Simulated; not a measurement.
# Ce2Pt2, r2SCAN: a self-consistent calculation at fixed positions

Program: an electronic-structure code (development build), plane waves with its own PAW datasets. The cell is a known structure type with other elements put in, at an estimated volume. It was generated, and needn't be a real material.

## Input

Lengths are in Å, energies in eV and positions fractional. Keys for the starting density, mixing and convergence are left out.

```yaml
crystal:
  lattice:
    - [2.66278329, 2.66278329, 5.32556658]
    - [5.32556658, 2.66278329, 2.66278329]
    - [2.66278329, 5.32556658, 2.66278329]
  atoms:
    - { symbol: Ce, position: [0.0, 0.0, 0.0] }
    - { symbol: Ce, position: [0.5, 0.5, 0.5] }
    - { symbol: Pt, position: [0.25, 0.25, 0.25] }
    - { symbol: Pt, position: [0.75, 0.75, 0.75] }
kpoints:
  mp_grid: { grid: [6, 6, 6], shift: [0.5, 0.5, 0.5] }
magnetization:
  spin_polarized: true
scf:
  occupations: { method: fermi_dirac, width: 0.0234 }
hamiltonian:
  pseudopotentials: { kind: paw }
  xc: r2scan
basis:
  ecutwfc: 500
```

## Result

- Free energy: -38254.6683 eV per cell, -9563.6671 eV per atom (its zero depends on the PAW datasets)
- Energy extrapolated to zero smearing: -38254.6617 eV per cell
- Valence electrons: 60
- k-points at the start of the run: 28
- Spin: collinear, with every site's spin moment under 0.01 μB

Electrons near each atom are the smooth valence density's integral over a sphere (radii in Å: Ce 1.40, Pt 1.40). The spheres may overlap, only waves up to 11 Å⁻¹ are summed, and the values aren't ionic charges.

| Atom | Electrons |
|---|---|
| Ce 1 | 9.88 |
| Ce 2 | 9.88 |
| Pt 3 | 17.57 |
| Pt 4 | 17.57 |

Long-wave Fourier components of the smooth valence density, as the integral over the cell of the density times exp(-iG·r), in electrons:

| h k l | d, Å | Re | Im |
|---|---|---|---|
| 0 1 1 | 3.075 | -12.8 | 0.00 |
| 1 0 1 | 3.075 | -12.8 | 0.00 |
| 1 1 0 | 3.075 | -12.8 | 0.00 |
| 2 2 2 | 3.075 | -12.8 | 0.00 |
| 1 2 1 | 2.663 | 26.5 | 0.00 |
| 2 1 1 | 2.663 | 26.5 | 0.00 |
| 1 1 2 | 2.663 | 26.5 | 0.00 |
| 0 1 -1 | 1.883 | 13.3 | 0.00 |
| 1 0 -1 | 1.883 | 13.3 | 0.00 |
| 1 -1 0 | 1.883 | 13.3 | 0.00 |
| 3 3 2 | 1.883 | 13.3 | 0.00 |
| 2 3 3 | 1.883 | 13.3 | 0.00 |
| 3 2 3 | 1.883 | 13.3 | 0.00 |
| 1 3 2 | 1.606 | -7.73 | 0.00 |

This state isn't known to be the ground state. An open f shell has many self-consistent states, and a run often ends in a higher one.
